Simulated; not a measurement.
# Au3Y3In3, a composed functional +U: a self-consistent calculation at fixed positions

Program: an electronic-structure code (development build), plane waves with its own PAW datasets. The cell is strained, with displaced atoms. It was generated, and needn't be a real material.

## Input

Lengths are in Å, energies in eV and positions fractional. Keys for the starting density, mixing and convergence are left out.

```yaml
crystal:
  lattice:
    - [3.818953, 6.621035, -0.008726]
    - [-3.824496, 6.624236, 0.005693]
    - [-0.007325, -0.00089, 3.884818]
  atoms:
    - { symbol: Au, position: [0.340917, 0.341242, 0.027053] }
    - { symbol: Au, position: [0.703043, 0.661429, 0.948492] }
    - { symbol: "Y", position: [0.604175, 0.405578, 0.547629] }
    - { symbol: "Y", position: [0.415038, 0.990431, 0.497031] }
    - { symbol: "Y", position: [0.995592, 0.570706, 0.525268] }
    - { symbol: Au, position: [0.9754, 0.0375, 0.46654] }
    - { symbol: In, position: [0.256687, 0.757549, 0.012555] }
    - { symbol: In, position: [0.754818, 0.011139, 0.03002] }
    - { symbol: In, position: [0.012758, 0.24331, 0.022181] }
kpoints:
  mp_grid: { grid: [3, 3, 5], shift: [0.0, 0.0, 0.5] }
magnetization:
  spin_polarized: false
scf:
  occupations: { method: fermi_dirac, width: 0.0308 }
  lower_state_search: "off"
hamiltonian:
  pseudopotentials: { kind: paw }
  xc: { exchange: r2scan, correlation: pbe }
  hubbard:
    projectors: all-electron-ortho-atomic
    sites: [{ species: In, l: d, u_eff: 3.42 }]
basis:
  ecutwfc: 500
```

## Result

- Free energy: -67902.9064 eV per cell, -7544.7674 eV per atom (its zero depends on the PAW datasets)
- Energy extrapolated to zero smearing: -67902.9005 eV per cell
- Valence electrons: 129
- k-points at the start of the run: 23
- Spin: not polarised

Electrons near each atom are the smooth valence density's integral over a sphere (radii in Å: Au 1.40, Y 1.40, In 1.40). The spheres may overlap, only waves up to 11 Å⁻¹ are summed, and the values aren't ionic charges.

| Atom | Electrons |
|---|---|
| Au 1 | 17.99 |
| Au 2 | 18.10 |
| Y 3 | 8.89 |
| Y 4 | 8.82 |
| Y 5 | 8.94 |
| Au 6 | 18.26 |
| In 7 | 11.54 |
| In 8 | 11.69 |
| In 9 | 11.77 |

Eigenvalues of the Hubbard occupation matrices (for one spin):

- In 7 4d: 1.00 1.00 1.00 1.00 1.00
- In 8 4d: 1.00 1.00 1.00 1.00 1.00
- In 9 4d: 1.00 1.00 1.00 1.00 1.00

Long-wave Fourier components of the smooth valence density, as its integral over the cell times exp(-iG·r), in electrons:

| h k l | d, Å | Re | Im |
|---|---|---|---|
| 1 1 0 | 6.623 | 3.94 | -1.72 |
| 0 1 0 | 6.623 | 3.97 | -5.26 |
| 1 0 0 | 6.618 | 7.90 | 4.86 |
| 0 0 1 | 3.885 | 21.0 | -1.60 |
| 1 2 0 | 3.825 | 28.1 | -3.21 |
| 2 1 0 | 3.822 | 21.0 | -10.8 |
| 1 -1 0 | 3.822 | 22.4 | 7.47 |
| 1 0 -1 | 3.355 | -5.31 | 1.85 |
| 0 1 1 | 3.355 | -18.6 | -5.26 |
| 1 1 -1 | 3.352 | -17.4 | 8.14 |
| 1 1 1 | 3.350 | -7.65 | -0.42 |
| 0 1 -1 | 3.346 | -6.62 | 10.1 |
| 1 0 1 | 3.345 | -16.7 | -6.57 |
| 2 2 0 | 3.311 | 6.09 | 2.19 |

This state isn't known to be the ground state.
